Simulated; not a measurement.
# CrS2Li, PBE: a self-consistent calculation at fixed positions

Program: an electronic-structure code (development build), plane waves with its own PAW datasets. The cell is strained, with displaced atoms. It was generated, and needn't be a real material.

## Input

Lengths are in Å, energies in eV and positions fractional. Keys for the starting density, mixing and convergence are left out.

```yaml
crystal:
  lattice:
    - [1.830397, 3.042966, -0.083242]
    - [-1.746444, 2.994495, -0.068396]
    - [-0.025862, -0.152501, 6.331297]
  atoms:
    - { symbol: Cr, position: [0.977189, 0.991696, 0.005944], spin: 3, spin_axis: [1.0, 0.0, 0.0] }
    - { symbol: S, position: [0.280477, 0.343589, 0.224391] }
    - { symbol: S, position: [0.543158, 0.654959, 0.742788] }
    - { symbol: Li, position: [0.011679, 0.959985, 0.463976] }
kpoints:
  mp_grid: { grid: [6, 6, 3], shift: [0.0, 0.5, 0.5] }
magnetization:
  noncollinear: true
  spin_orbit: false
  spin_spiral: { q: [-0.43, -0.414, -0.059] }
scf:
  occupations: { method: fermi_dirac }
hamiltonian:
  pseudopotentials: { kind: paw }
  xc: pbe
basis:
  ecutwfc: 420
```

## Result

- Free energy: -5389.9225 eV per cell, -1347.4806 eV per atom (its zero depends on the PAW datasets)
- Energy extrapolated to zero smearing: -5389.9181 eV per cell
- Valence electrons: 29
- k-points at the start of the run: 54
- Spin: spinor wavefunctions

Electrons near each atom are the smooth valence density's integral over a sphere (radii in Å: Cr 1.40, S 1.32, Li 1.40). The spheres may overlap, only waves up to 11 Å⁻¹ are summed, and the values aren't ionic charges. The spin moments are the program's own, under a smooth weight round each atom that overlaps its neighbours', so an atom can show some of a neighbour's spin and they needn't add up to the total. Each is in the spiral's frame at its atom.

| Atom | Electrons | Spin moment (x, y, z), μB |
|---|---|---|
| Cr 1 | 13.10 | 2.62, 0.00, 0.00 |
| S 2 | 5.43 | 0.00, 0.01, 0.00 |
| S 3 | 5.26 | -0.01, 0.03, 0.00 |
| Li 4 | 2.81 | 0.00, 0.00, 0.00 |

Long-wave Fourier components of the smooth valence density, as the integral over the cell of the density times exp(-iG·r), in electrons:

| h k l | d, Å | Re | Im |
|---|---|---|---|
| 0 0 1 | 6.325 | 10.6 | -0.94 |
| 0 0 2 | 3.163 | 5.64 | -1.08 |
| 1 0 0 | 3.113 | 8.07 | -0.86 |
| 0 1 0 | 3.040 | 8.16 | 0.94 |
| 1 1 0 | 3.015 | 9.95 | 1.51 |
| 1 0 -1 | 2.829 | 10.1 | 3.60 |
| 1 1 -1 | 2.775 | 2.82 | 0.13 |
| 0 1 -1 | 2.760 | 10.6 | 0.38 |
| 1 0 1 | 2.759 | 4.27 | -1.50 |
| 0 1 1 | 2.720 | 3.43 | -1.07 |
| 1 1 1 | 2.671 | 10.0 | 3.09 |
| 1 0 -2 | 2.255 | 10.4 | 1.47 |
| 1 1 -2 | 2.238 | 8.95 | 1.61 |
| 0 1 -2 | 2.212 | 10.3 | 0.34 |

This state isn't known to be the ground state.
